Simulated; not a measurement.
# Ag2O6N2, r2SCAN: a self-consistent calculation at fixed positions

Program: an electronic-structure code (development build), plane waves with its own PAW datasets. The cell is a known structure type with other elements put in, at an estimated volume. It was generated, and needn't be a real material.

## Input

Lengths are in Å, energies in eV and positions fractional. Keys for the starting density, mixing and convergence are left out.

```yaml
crystal:
  lattice:
    - [5.002394, 0.0, 0.0]
    - [0.0, 4.57339, 0.0]
    - [0.0, 0.0, 4.235307]
  atoms:
    - { symbol: Ag, position: [0.0, 0.5, 0.6] }
    - { symbol: Ag, position: [0.5, 0.0, 0.4] }
    - { symbol: O, position: [0.0, 0.0, 0.26] }
    - { symbol: O, position: [0.5, 0.5, 0.74] }
    - { symbol: O, position: [0.19, 0.0, 0.87] }
    - { symbol: O, position: [0.81, 0.0, 0.87] }
    - { symbol: O, position: [0.69, 0.5, 0.13] }
    - { symbol: O, position: [0.31, 0.5, 0.13] }
    - { symbol: "N", position: [0.0, 0.0, 0.0] }
    - { symbol: "N", position: [0.5, 0.5, 0.0] }
kpoints:
  mp_grid: { grid: [4, 4, 4], shift: [0.0, 0.5, 0.5] }
magnetization:
  spin_polarized: false
scf:
  occupations: { method: fermi_dirac }
  lower_state_search: "off"
hamiltonian:
  pseudopotentials: { kind: paw }
  xc: r2scan
basis:
  ecutwfc: 500
```

## Result

- Free energy: -19368.1625 eV per cell, -1936.8162 eV per atom (its zero depends on the PAW datasets)
- Energy extrapolated to zero smearing: -19368.1625 eV per cell
- Valence electrons: 84
- k-points at the start of the run: 12
- Spin: not polarised

Electrons near each atom are the smooth valence density's integral over a sphere (radii in Å: Ag 1.40, O 0.95, N 1.02). The spheres may overlap, only waves up to 11 Å⁻¹ are summed, and the values aren't ionic charges.

| Atom | Electrons |
|---|---|
| Ag 1 | 17.82 |
| Ag 2 | 17.82 |
| O 3 | 6.47 |
| O 4 | 6.47 |
| O 5 | 6.49 |
| O 6 | 6.49 |
| O 7 | 6.49 |
| O 8 | 6.49 |
| N 9 | 8.85 |
| N 10 | 8.85 |

Long-wave Fourier components of the smooth valence density, as its integral over the cell times exp(-iG·r), in electrons:

| h k l | d, Å | Re | Im |
|---|---|---|---|
| 0 0 1 | 4.235 | -3.89 | 0.00 |
| 1 1 0 | 3.375 | -4.49 | 0.00 |
| 1 -1 0 | 3.375 | -4.49 | 0.00 |
| 1 0 1 | 3.232 | 0.00 | 11.4 |
| 1 0 -1 | 3.232 | 0.00 | -11.4 |
| 0 1 1 | 3.107 | 0.00 | -11.1 |
| 0 1 -1 | 3.107 | 0.00 | 11.1 |
| 1 1 1 | 2.640 | 27.2 | 0.00 |
| 1 1 -1 | 2.640 | 27.2 | 0.00 |
| 1 -1 1 | 2.640 | 27.2 | 0.00 |
| 1 -1 -1 | 2.640 | 27.2 | 0.00 |
| 2 0 0 | 2.501 | 22.9 | 0.00 |
| 0 2 0 | 2.287 | 46.3 | 0.00 |
| 2 0 1 | 2.154 | -18.3 | 0.00 |

This state isn't known to be the ground state.
